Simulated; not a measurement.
# GaHGeCa, B3LYP: a self-consistent calculation at fixed positions

Program: an electronic-structure code (development build), plane waves with its own PAW datasets. The cell matches entry 4124018 of the Crystallography Open Database, at 1.002 times its volume per atom.

## Input

Lengths are in Å, energies in eV and positions fractional. Keys for the starting density, mixing and convergence are left out.

```yaml
crystal:
  lattice:
    - [2.076456, 3.596522, 0.0]
    - [-2.076456, 3.596522, 0.0]
    - [0.0, 0.0, 4.801826]
  atoms:
    - { symbol: Ga, position: [0.6667, 0.6666, 0.5652] }
    - { symbol: H, position: [0.6667, 0.6666, 0.9293] }
    - { symbol: Ge, position: [0.3333, 0.3334, 0.4243] }
    - { symbol: Ca, position: [0.0, 0.0, 0.0] }
kpoints:
  mp_grid: { grid: [3, 3, 3], shift: [0, 0, 0] }
magnetization:
  spin_polarized: false
scf:
  occupations: { method: fermi_dirac }
hamiltonian:
  pseudopotentials: { kind: paw }
  xc: b3lyp
basis:
  ecutwfc: 420
```

## Result

The hybrid ran on the mesh above. Its free energy and density were then corrected to a 5×5×4 mesh, by adding the change that a BLYP run showed between the two meshes.

- Free energy: -9936.4235 eV per cell, -2484.1059 eV per atom (its zero depends on the PAW datasets)
- Valence electrons: 38
- k-points at the start of the run: 10
- Spin: not polarised

Electrons near each atom are the smooth valence density's integral over a sphere (radii in Å: Ga 1.40, H 0.66, Ge 1.40, Ca 1.40). The spheres may overlap, only waves up to 11 Å⁻¹ are summed, and the values aren't ionic charges.

| Atom | Electrons |
|---|---|
| Ga 1 | 12.31 |
| H 2 | 0.70 |
| Ge 3 | 13.17 |
| Ca 4 | 8.41 |

Long-wave Fourier components of the smooth valence density, as its integral over the cell times exp(-iG·r), in electrons:

| h k l | d, Å | Re | Im |
|---|---|---|---|
| 0 0 1 | 4.802 | -12.4 | -0.71 |
| 0 1 0 | 3.596 | -4.44 | 0.00 |
| 1 0 0 | 3.596 | -4.43 | 0.00 |
| 1 1 0 | 3.596 | -4.43 | 0.00 |
| 0 1 1 | 2.879 | 6.23 | 1.05 |
| 0 1 -1 | 2.879 | 20.5 | 0.52 |
| 1 0 1 | 2.879 | 6.22 | 1.05 |
| 1 0 -1 | 2.879 | 20.5 | 0.52 |
| 1 1 1 | 2.879 | 20.5 | -0.52 |
| 1 1 -1 | 2.879 | 6.22 | -1.05 |
| 0 0 2 | 2.401 | 15.2 | 1.44 |
| 1 2 0 | 2.076 | 18.9 | 0.00 |
| 1 -1 0 | 2.076 | 18.9 | 0.00 |
| 2 1 0 | 2.076 | 18.9 | 0.00 |

This state isn't known to be the ground state.
